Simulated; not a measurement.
# Pt4Mg4, r2SCAN: a self-consistent calculation at fixed positions

Program: an electronic-structure code (development build), plane waves with its own PAW datasets. The cell is disordered. It was generated, and needn't be a real material.

## Input

Lengths are in Å, energies in eV and positions fractional. Keys for the starting density, mixing and convergence are left out.

```yaml
crystal:
  lattice:
    - [4.538306, -0.605376, -0.640645]
    - [-0.656468, 5.367421, 0.147637]
    - [-0.084093, -0.876212, 5.746037]
  atoms:
    - { symbol: Pt, position: [0.019974, 0.573451, 0.119145] }
    - { symbol: Pt, position: [0.399146, 0.549842, 0.836816] }
    - { symbol: Pt, position: [0.7225, 0.855799, 0.59223] }
    - { symbol: Pt, position: [0.058734, 0.099908, 0.326501] }
    - { symbol: Mg, position: [0.821549, 0.389215, 0.662379] }
    - { symbol: Mg, position: [0.303045, 0.044543, 0.737522] }
    - { symbol: Mg, position: [0.494549, 0.958947, 0.156591] }
    - { symbol: Mg, position: [0.514563, 0.453529, 0.266027] }
kpoints:
  mp_grid: { grid: [4, 4, 3], shift: [0.0, 0.0, 0.0] }
magnetization:
  spin_polarized: false
scf:
  occupations: { method: fermi_dirac }
  lower_state_search: "off"
hamiltonian:
  pseudopotentials: { kind: paw }
  xc: r2scan
basis:
  ecutwfc: 500
```

## Result

- Free energy: -57855.3426 eV per cell, -7231.9178 eV per atom (its zero depends on the PAW datasets)
- Energy extrapolated to zero smearing: -57855.3045 eV per cell
- Valence electrons: 112
- k-points at the start of the run: 26
- Spin: not polarised

Electrons near each atom are the smooth valence density's integral over a sphere (radii in Å: Pt 1.40, Mg 1.40). The spheres may overlap, only waves up to 11 Å⁻¹ are summed, and the values aren't ionic charges.

| Atom | Electrons |
|---|---|
| Pt 1 | 17.06 |
| Pt 2 | 17.21 |
| Pt 3 | 17.19 |
| Pt 4 | 17.12 |
| Mg 5 | 9.25 |
| Mg 6 | 9.26 |
| Mg 7 | 9.36 |
| Mg 8 | 9.45 |

Long-wave Fourier components of the smooth valence density, as its integral over the cell times exp(-iG·r), in electrons:

| h k l | d, Å | Re | Im |
|---|---|---|---|
| 0 0 1 | 5.688 | -2.07 | -2.41 |
| 0 1 0 | 5.166 | -4.64 | 6.23 |
| 1 0 0 | 4.409 | -2.08 | -1.28 |
| 0 1 -1 | 4.172 | -13.9 | 10.0 |
| 1 -1 0 | 3.924 | 9.05 | 7.44 |
| 1 0 -1 | 3.809 | -0.86 | -1.82 |
| 0 1 1 | 3.551 | -24.0 | 1.38 |
| 1 -1 -1 | 3.273 | -13.1 | -4.01 |
| 1 0 1 | 3.231 | -7.95 | -28.2 |
| 1 -1 1 | 3.188 | -21.3 | -2.48 |
| 1 1 0 | 2.976 | -4.60 | -7.84 |
| 1 1 -1 | 2.894 | -2.71 | 8.09 |
| 0 0 2 | 2.844 | -25.2 | -14.4 |
| 0 1 -2 | 2.680 | -9.85 | 12.6 |

This state isn't known to be the ground state.
